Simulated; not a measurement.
# CrC15, r2SCAN: a self-consistent calculation at fixed positions

Program: an electronic-structure code (development build), plane waves with its own PAW datasets. The cell is a crystal's, with a point defect. It was generated, and needn't be a real material.

## Input

Lengths are in Å, energies in eV and positions fractional. Keys for the starting density, mixing and convergence are left out.

```yaml
crystal:
  lattice:
    - [0.0, 3.57635054, 3.57635054]
    - [3.57635054, 0.0, 3.57635054]
    - [3.57635054, 3.57635054, 0.0]
  atoms:
    - { symbol: Cr, position: [0.0, 0.0, 0.0], spin: 2.0 }
    - { symbol: C, position: [0.0, 0.0, 0.5] }
    - { symbol: C, position: [0.0, 0.5, 0.0] }
    - { symbol: C, position: [0.0, 0.5, 0.5] }
    - { symbol: C, position: [0.5, 0.0, 0.0] }
    - { symbol: C, position: [0.5, 0.0, 0.5] }
    - { symbol: C, position: [0.5, 0.5, 0.0] }
    - { symbol: C, position: [0.5, 0.5, 0.5] }
    - { symbol: C, position: [0.133542763, 0.133542763, 0.133542763] }
    - { symbol: C, position: [0.133542763, 0.133542763, 0.599371711] }
    - { symbol: C, position: [0.133542763, 0.599371711, 0.133542763] }
    - { symbol: C, position: [0.125, 0.625, 0.625] }
    - { symbol: C, position: [0.599371711, 0.133542763, 0.133542763] }
    - { symbol: C, position: [0.625, 0.125, 0.625] }
    - { symbol: C, position: [0.625, 0.625, 0.125] }
    - { symbol: C, position: [0.625, 0.625, 0.625] }
kpoints:
  mp_grid: { grid: [4, 4, 4], shift: [0.0, 0.0, 0.0] }
magnetization:
  spin_polarized: true
scf:
  occupations: { method: fermi_dirac, width: 0.0149 }
hamiltonian:
  pseudopotentials: { kind: paw }
  xc: r2scan
basis:
  ecutwfc: 500
```

## Result

- Free energy: -7146.3654 eV per cell, -446.6478 eV per atom (its zero depends on the PAW datasets)
- Energy extrapolated to zero smearing: -7146.3654 eV per cell
- Valence electrons: 74
- k-points at the start of the run: 8
- Spin: collinear
- Total spin moment of the cell: about 2.0 μB

Electrons near each atom are the smooth valence density's integral over a sphere (radii in Å: Cr 1.40, C 1.06). The spheres may overlap, only waves up to 11 Å⁻¹ are summed, and the values aren't ionic charges. The spin moments are the program's own, from other spheres that don't overlap.

| Atom | Electrons | Spin moment, μB |
|---|---|---|
| Cr 1 | 16.71 | 1.21 |
| C 2 | 4.77 | 0.04 |
| C 3 | 4.77 | 0.04 |
| C 4 | 4.77 | 0.04 |
| C 5 | 4.77 | 0.04 |
| C 6 | 4.77 | 0.04 |
| C 7 | 4.77 | 0.04 |
| C 8 | 4.69 | 0.00 |
| C 9 | 5.03 | -0.02 |
| C 10 | 5.03 | -0.02 |
| C 11 | 5.03 | -0.02 |
| C 12 | 4.69 | -0.01 |
| C 13 | 5.03 | -0.02 |
| C 14 | 4.69 | -0.01 |
| C 15 | 4.69 | -0.01 |
| C 16 | 4.69 | -0.01 |

Long-wave Fourier components of the smooth valence density, as its integral over the cell times exp(-iG·r), in electrons:

| h k l | d, Å | Re | Im |
|---|---|---|---|
| 0 0 1 | 4.130 | 7.78 | -0.78 |
| 0 1 0 | 4.130 | 7.78 | -0.78 |
| 1 0 0 | 4.130 | 7.78 | -0.78 |
| 1 1 1 | 4.130 | 7.78 | 0.78 |
| 0 1 1 | 3.576 | 6.78 | 0.00 |
| 1 0 1 | 3.576 | 6.78 | 0.00 |
| 1 1 0 | 3.576 | 6.78 | 0.00 |
| 0 1 -1 | 2.529 | 6.70 | 0.00 |
| 1 0 -1 | 2.529 | 6.70 | 0.00 |
| 1 1 2 | 2.529 | 6.70 | 0.00 |
| 1 2 1 | 2.529 | 6.70 | 0.00 |
| 1 -1 0 | 2.529 | 6.70 | 0.00 |
| 2 1 1 | 2.529 | 6.70 | 0.00 |
| 0 1 2 | 2.157 | 5.73 | 0.05 |

This state isn't known to be the ground state.
